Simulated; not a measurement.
# IrB, a composed functional: a self-consistent calculation at fixed positions

Program: an electronic-structure code (development build), plane waves with its own PAW datasets. The cell is a known structure type with other elements put in, then strained and with its atoms displaced. It was generated, and needn't be a real material.

## Input

Lengths are in Å, energies in eV and positions fractional. Keys for the starting density, mixing and convergence are left out.

```yaml
crystal:
  lattice:
    - [1.170439, 2.041829, -0.010882]
    - [-1.280702, 2.105489, -0.008471]
    - [-0.004002, -0.018546, 4.095462]
  atoms:
    - { symbol: Ir, position: [0.980522, 0.018495, 0.003113], spin: 1.0 }
    - { symbol: B, position: [0.361451, 0.336616, 0.488383], spin: 0.0 }
kpoints:
  mp_grid: { grid: [5, 5, 3], shift: [0, 0, 0] }
magnetization:
  spin_polarized: true
scf:
  occupations: { method: fermi_dirac }
hamiltonian:
  pseudopotentials: { kind: paw }
  xc:
    exchange: pbe
    correlation: pbe
    exx: [{ coeff: 0.284, omega: 1.079 }, { coeff: 0.071 }]
basis:
  ecutwfc: 420
```

## Result

The hybrid ran on the mesh above. Its free energy and density were then corrected to a 9×8×5 mesh, by adding the change that a PBE run showed between the two meshes.

- Free energy: -12089.3112 eV per cell, -6044.6556 eV per atom (its zero depends on the PAW datasets)
- Valence electrons: 20
- k-points at the start of the run: 38
- Spin: collinear, with every site's spin moment under 0.01 μB

Electrons near each atom are the smooth valence density's integral over a sphere (radii in Å: Ir 1.40, B 1.15). The spheres may overlap, only waves up to 11 Å⁻¹ are summed, and the values aren't ionic charges.

| Atom | Electrons |
|---|---|
| Ir 1 | 17.04 |
| B 2 | 2.51 |

Long-wave Fourier components of the smooth valence density, as its integral over the cell times exp(-iG·r), in electrons:

| h k l | d, Å | Re | Im |
|---|---|---|---|
| 0 0 1 | 4.095 | 10.7 | -0.39 |
| 0 1 0 | 2.158 | 6.20 | -1.23 |
| 1 1 0 | 2.071 | 5.94 | 0.48 |
| 1 0 0 | 2.061 | 5.69 | 0.42 |
| 0 0 2 | 2.048 | 6.21 | -0.17 |
| 0 1 -1 | 1.911 | 5.37 | -0.23 |
| 0 1 1 | 1.907 | 5.27 | -0.43 |
| 1 1 -1 | 1.855 | 4.95 | -0.13 |
| 1 0 -1 | 1.846 | 4.98 | 0.87 |
| 1 1 1 | 1.842 | 4.91 | -0.31 |
| 1 0 1 | 1.836 | 4.91 | 0.69 |
| 0 1 -2 | 1.488 | 2.82 | -0.20 |
| 0 1 2 | 1.483 | 2.79 | -0.42 |
| 1 1 -2 | 1.463 | 2.69 | 0.10 |

This state isn't known to be the ground state.
